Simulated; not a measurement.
# Sr2, PBE: a self-consistent calculation at fixed positions

Program: an electronic-structure code (development build), plane waves with its own PAW datasets. The system is an isolated atom, molecule or cluster in a periodic box.

## Input

Lengths are in Å, energies in eV and positions fractional. Keys for the starting density, mixing and convergence are left out.

```yaml
crystal:
  lattice:
    - [8.967566, 0.0, 0.0]
    - [0.0, 8.381024, 0.0]
    - [0.0, 0.0, 10.224332]
  atoms:
    - { symbol: Sr, position: [0.001387, 0.85742, 0.503159] }
    - { symbol: Sr, position: [0.738802, 0.106498, 0.321728] }
kpoints:
  mp_grid: { grid: [1, 1, 1], shift: [0.0, 0.0, 0.0] }
magnetization:
  spin_polarized: false
scf:
  occupations: { method: fermi_dirac }
  lower_state_search: "off"
hamiltonian:
  pseudopotentials: { kind: paw }
  xc: pbe
basis:
  ecutwfc: 420
```

## Result

- Free energy: -7084.9738 eV per cell, -3542.4869 eV per atom (its zero depends on the PAW datasets)
- Energy extrapolated to zero smearing: -7084.8744 eV per cell
- Valence electrons: 20
- k-points at the start of the run: 1
- Spin: not polarised

Electrons near each atom are the smooth valence density's integral over a sphere (radii in Å: Sr 1.40). The spheres may overlap, only waves up to 11 Å⁻¹ are summed, and the values aren't ionic charges.

| Atom | Electrons |
|---|---|
| Sr 1 | 7.92 |
| Sr 2 | 7.92 |

Long-wave Fourier components of the smooth valence density, as its integral over the cell times exp(-iG·r), in electrons:

| h k l | d, Å | Re | Im |
|---|---|---|---|
| 0 0 1 | 10.224 | -12.9 | -7.92 |
| 1 0 0 | 8.968 | 8.18 | 8.70 |
| 0 1 0 | 8.381 | 12.2 | 1.38 |
| 1 0 1 | 6.742 | -0.56 | -2.71 |
| 1 0 -1 | 6.742 | -15.1 | -4.13 |
| 0 1 1 | 6.482 | -12.2 | -9.57 |
| 0 1 -1 | 6.482 | -3.13 | 1.46 |
| 1 1 0 | 6.123 | 9.28 | 12.4 |
| 1 -1 0 | 6.123 | -0.28 | -0.24 |
| 1 1 1 | 5.253 | -1.07 | -11.8 |
| 1 1 -1 | 5.253 | -11.6 | -4.62 |
| 1 -1 1 | 5.253 | 2.47 | 7.52 |
| 1 -1 -1 | 5.253 | -7.33 | -1.13 |
| 0 0 2 | 5.112 | 2.66 | 5.23 |

This state isn't known to be the ground state.
